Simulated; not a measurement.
# CrO2H, a composed functional: a self-consistent calculation at fixed positions

Program: an electronic-structure code (development build), plane waves with its own PAW datasets. The cell is strained, with displaced atoms. It was generated, and needn't be a real material.

## Input

Lengths are in Å, energies in eV and positions fractional. Keys for the starting density, mixing and convergence are left out.

```yaml
crystal:
  lattice:
    - [2.986707, 0.081982, -0.007233]
    - [-1.422355, 2.564684, 0.043111]
    - [-0.05822, -1.668466, 4.538944]
  atoms:
    - { symbol: Cr, position: [0.981887, 0.996868, 0.987448] }
    - { symbol: O, position: [0.614852, 0.202946, 0.794808] }
    - { symbol: O, position: [0.414416, 0.783236, 0.234675] }
    - { symbol: H, position: [0.523474, 0.987439, 0.47179] }
kpoints:
  mp_grid: { grid: [7, 7, 4], shift: [0.5, 0.0, 0.0] }
magnetization:
  spin_polarized: false
scf:
  occupations: { method: cold, width: 0.1015 }
  lower_state_search: "off"
hamiltonian:
  pseudopotentials: { kind: paw }
  xc: { exchange: { slater: 0.55, rpw86: 0.45 }, correlation: pbesol }
basis:
  ecutwfc: 420
```

## Result

- Free energy: -4484.6691 eV per cell, -1121.1673 eV per atom (its zero depends on the PAW datasets)
- Energy extrapolated to zero smearing: -4484.6657 eV per cell
- Valence electrons: 27
- k-points at the start of the run: 99
- Spin: not polarised

Electrons near each atom are the smooth valence density's integral over a sphere (radii in Å: Cr 1.40, O 0.95, H 0.66). The spheres may overlap, only waves up to 11 Å⁻¹ are summed, and the values aren't ionic charges.

| Atom | Electrons |
|---|---|
| Cr 1 | 14.20 |
| O 2 | 5.74 |
| O 3 | 5.77 |
| H 4 | 0.81 |

Long-wave Fourier components of the smooth valence density, as the integral over the cell of the density times exp(-iG·r), in electrons:

| h k l | d, Å | Re | Im |
|---|---|---|---|
| 0 0 1 | 4.564 | 12.6 | 0.57 |
| 1 0 0 | 2.608 | 1.50 | 1.63 |
| 0 1 -1 | 2.542 | 0.82 | -1.43 |
| 1 -1 0 | 2.496 | 1.83 | 1.66 |
| 1 0 -1 | 2.464 | 11.7 | 0.16 |
| 0 1 0 | 2.457 | 10.3 | 0.28 |
| 1 -1 1 | 2.357 | 11.4 | 0.53 |
| 0 0 2 | 2.282 | 1.27 | 2.53 |
| 1 0 1 | 2.107 | 2.57 | 2.26 |
| 1 -1 -1 | 2.054 | 2.32 | 0.18 |
| 0 1 -2 | 2.042 | 3.46 | -1.86 |
| 0 1 1 | 1.915 | 11.6 | 0.24 |
| 1 0 -2 | 1.895 | 11.3 | 0.38 |
| 1 -1 2 | 1.840 | 10.3 | -0.16 |

This state isn't known to be the ground state. Spin polarisation was switched off, and a magnetic state may lie much lower.
